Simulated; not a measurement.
# S2PtRb2, r2SCAN: a self-consistent calculation at fixed positions

Program: an electronic-structure code (development build), plane waves with its own PAW datasets. The cell is strained, with displaced atoms. It was generated, and needn't be a real material.

## Input

Lengths are in Å, energies in eV and positions fractional. Keys for the starting density, mixing and convergence are left out.

```yaml
crystal:
  lattice:
    - [-0.036234, -0.012878, 3.597413]
    - [4.949562, -3.641749, 1.762548]
    - [4.872871, 3.489693, -1.860798]
  atoms:
    - { symbol: S, position: [0.710601, 0.786018, 0.178315] }
    - { symbol: S, position: [0.273543, 0.192214, 0.809292] }
    - { symbol: Pt, position: [0.988768, 0.000357, 0.978122] }
    - { symbol: Rb, position: [0.529381, 0.695509, 0.709028] }
    - { symbol: Rb, position: [0.525871, 0.293968, 0.32943] }
kpoints:
  mp_grid: { grid: [6, 3, 3], shift: [0.0, 0.5, 0.5] }
magnetization:
  spin_polarized: false
scf:
  occupations: { method: fermi_dirac, width: 0.0106 }
  lower_state_search: "off"
hamiltonian:
  pseudopotentials: { kind: paw }
  xc: r2scan
basis:
  ecutwfc: 500
```

## Result

- Free energy: -20909.0925 eV per cell, -4181.8185 eV per atom (its zero depends on the PAW datasets)
- Energy extrapolated to zero smearing: -20909.0925 eV per cell
- Valence electrons: 48
- k-points at the start of the run: 28
- Spin: not polarised

Electrons near each atom are the smooth valence density's integral over a sphere (radii in Å: S 1.32, Pt 1.40, Rb 1.40). The spheres may overlap, only waves up to 11 Å⁻¹ are summed, and the values aren't ionic charges.

| Atom | Electrons |
|---|---|
| S 1 | 5.56 |
| S 2 | 5.79 |
| Pt 3 | 17.52 |
| Rb 4 | 7.51 |
| Rb 5 | 7.49 |

Long-wave Fourier components of the smooth valence density, as the integral over the cell of the density times exp(-iG·r), in electrons:

| h k l | d, Å | Re | Im |
|---|---|---|---|
| 0 1 0 | 5.850 | 14.2 | 0.03 |
| 0 0 1 | 5.677 | 14.1 | 2.90 |
| 0 1 1 | 4.909 | 13.6 | 3.83 |
| 0 1 -1 | 3.558 | 17.0 | -0.35 |
| 1 0 -1 | 3.400 | 9.32 | -1.09 |
| 1 1 0 | 3.355 | 8.35 | -0.33 |
| 1 1 -1 | 3.220 | -0.29 | -0.85 |
| 1 0 0 | 3.200 | 1.61 | 2.34 |
| 0 2 1 | 3.009 | 18.5 | 1.20 |
| 0 1 2 | 2.938 | 19.4 | 1.77 |
| 0 2 0 | 2.925 | -0.18 | -1.06 |
| 0 0 2 | 2.839 | 1.16 | 3.86 |
| 1 -1 -1 | 2.721 | 15.2 | -1.12 |
| 1 0 -2 | 2.697 | 12.3 | -1.58 |

This state isn't known to be the ground state.
